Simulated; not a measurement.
# Tl2InLa, r2SCAN: a self-consistent calculation at fixed positions

Program: an electronic-structure code (development build), plane waves with its own PAW datasets. The cell is a known structure type with other elements put in, then strained and with its atoms displaced. It was generated, and needn't be a real material.

## Input

Lengths are in Å, energies in eV and positions fractional. Keys for the starting density, mixing and convergence are left out.

```yaml
crystal:
  lattice:
    - [-0.016658, 3.703763, 3.696467]
    - [3.68318, -0.014442, 3.694251]
    - [3.738476, 3.756842, -0.069738]
  atoms:
    - { symbol: Tl, position: [0.29414, 0.219354, 0.190325] }
    - { symbol: Tl, position: [0.779843, 0.802251, 0.758428] }
    - { symbol: In, position: [0.001636, 0.078346, 0.99383] }
    - { symbol: La, position: [0.4586, 0.50644, 0.534033] }
kpoints:
  mp_grid: { grid: [4, 4, 4], shift: [0.5, 0.5, 0.5] }
magnetization:
  spin_polarized: false
scf:
  occupations: { method: fermi_dirac }
  lower_state_search: "off"
hamiltonian:
  pseudopotentials: { kind: paw }
  xc: r2scan
basis:
  ecutwfc: 500
```

## Result

- Free energy: -34793.6333 eV per cell, -8698.4083 eV per atom (its zero depends on the PAW datasets)
- Energy extrapolated to zero smearing: -34793.5838 eV per cell
- Valence electrons: 50
- k-points at the start of the run: 32
- Spin: not polarised

Electrons near each atom are the smooth valence density's integral over a sphere (radii in Å: Tl 1.40, In 1.40, La 1.40). The spheres may overlap, only waves up to 11 Å⁻¹ are summed, and the values aren't ionic charges.

| Atom | Electrons |
|---|---|
| Tl 1 | 11.54 |
| Tl 2 | 11.49 |
| In 3 | 11.51 |
| La 4 | 8.32 |

Long-wave Fourier components of the smooth valence density, as its integral over the cell times exp(-iG·r), in electrons:

| h k l | d, Å | Re | Im |
|---|---|---|---|
| 0 0 1 | 4.374 | 7.43 | 2.45 |
| 1 0 0 | 4.292 | 2.78 | -1.63 |
| 0 1 0 | 4.289 | 7.02 | -4.67 |
| 1 1 1 | 4.267 | -5.29 | -3.30 |
| 1 0 1 | 3.737 | -2.30 | 1.70 |
| 1 1 0 | 3.729 | -2.71 | 1.87 |
| 0 1 1 | 3.719 | -1.75 | -6.69 |
| 0 1 -1 | 2.664 | 20.5 | -5.59 |
| 1 0 -1 | 2.659 | 20.1 | -3.35 |
| 1 1 2 | 2.649 | 18.7 | -3.23 |
| 1 -1 0 | 2.623 | 19.8 | 2.13 |
| 2 1 1 | 2.616 | 19.0 | -6.13 |
| 1 2 1 | 2.608 | 15.6 | -7.34 |
| 1 1 -1 | 2.274 | 2.87 | -3.76 |

This state isn't known to be the ground state.
